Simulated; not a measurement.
# Li4Te8Sn2Mn2, PBE: a self-consistent calculation at fixed positions

Program: an electronic-structure code (development build), plane waves with its own PAW datasets. The cell is a slab in vacuum. It was generated, and needn't be a real material.

## Input

Lengths are in Å, energies in eV and positions fractional. Keys for the starting density, mixing and convergence are left out.

```yaml
crystal:
  lattice:
    - [5.88572, 0.0, 0.0]
    - [0.503782, -13.063068, 0.0]
    - [0.0, 0.0, 15.963753]
  atoms:
    - { symbol: Li, position: [0.21412, 0.22967, 0.153328] }
    - { symbol: Li, position: [0.729634, 0.419111, 0.059746] }
    - { symbol: Li, position: [0.458524, 0.930351, 0.063048] }
    - { symbol: Li, position: [0.964617, 0.725013, 0.153795] }
    - { symbol: Te, position: [0.706444, 0.161716, 0.04373] }
    - { symbol: Te, position: [0.682796, 0.307163, 0.25702] }
    - { symbol: Te, position: [0.19174, 0.496963, 0.172824] }
    - { symbol: Te, position: [0.704652, 0.592357, 0.315402] }
    - { symbol: Te, position: [0.947968, 0.99008, 0.177265] }
    - { symbol: Te, position: [0.428361, 0.088258, 0.315073] }
    - { symbol: Te, position: [0.459844, 0.661455, 0.042024] }
    - { symbol: Te, position: [0.435142, 0.806462, 0.260489] }
    - { symbol: Sn, position: [0.929636, 0.45443, 0.286039] }
    - { symbol: Sn, position: [0.180757, 0.957063, 0.285583] }
    - { symbol: Mn, position: [0.435041, 0.452031, 0.287479] }
    - { symbol: Mn, position: [0.679391, 0.957532, 0.285124] }
kpoints:
  mp_grid: { grid: [3, 2, 1], shift: [0.5, 0.5, 0.0] }
magnetization:
  spin_polarized: false
scf:
  occupations: { method: fermi_dirac }
  lower_state_search: "off"
hamiltonian:
  pseudopotentials: { kind: paw }
  xc: pbe
basis:
  ecutwfc: 420
```

## Result

- Free energy: -76493.1944 eV per cell, -4780.8247 eV per atom (its zero depends on the PAW datasets)
- Energy extrapolated to zero smearing: -76492.8541 eV per cell
- Valence electrons: 198
- k-points at the start of the run: 3
- Spin: not polarised

Electrons near each atom are the smooth valence density's integral over a sphere (radii in Å: Li 1.40, Te 1.40, Sn 1.40, Mn 1.40). The spheres may overlap, only waves up to 11 Å⁻¹ are summed, and the values aren't ionic charges.

| Atom | Electrons |
|---|---|
| Li 1 | 2.20 |
| Li 2 | 2.17 |
| Li 3 | 2.16 |
| Li 4 | 2.21 |
| Te 5 | 13.98 |
| Te 6 | 14.29 |
| Te 7 | 14.32 |
| Te 8 | 14.46 |
| Te 9 | 14.51 |
| Te 10 | 14.48 |
| Te 11 | 13.97 |
| Te 12 | 14.27 |
| Sn 13 | 12.91 |
| Sn 14 | 13.04 |
| Mn 15 | 14.69 |
| Mn 16 | 14.82 |

Long-wave Fourier components of the smooth valence density, as its integral over the cell times exp(-iG·r), in electrons:

| h k l | d, Å | Re | Im |
|---|---|---|---|
| 0 0 1 | 15.964 | 26.1 | -158 |
| 0 1 0 | 13.063 | 0.31 | 0.14 |
| 0 1 1 | 10.110 | -0.37 | -0.74 |
| 0 1 -1 | 10.110 | -0.48 | 0.54 |
| 0 0 2 | 7.982 | -87.3 | 0.85 |
| 0 1 2 | 6.811 | -1.43 | 0.30 |
| 0 1 -2 | 6.811 | -0.92 | -0.35 |
| 0 2 0 | 6.532 | 47.8 | -0.32 |
| 0 2 1 | 6.045 | 4.50 | -67.9 |
| 0 2 -1 | 6.045 | -30.2 | 32.7 |
| 1 0 0 | 5.881 | -35.8 | 16.8 |
| 1 0 1 | 5.519 | 8.08 | 25.1 |
| 1 0 -1 | 5.519 | -10.3 | -19.6 |
| 1 1 0 | 5.442 | 19.9 | -5.38 |

This state isn't known to be the ground state.
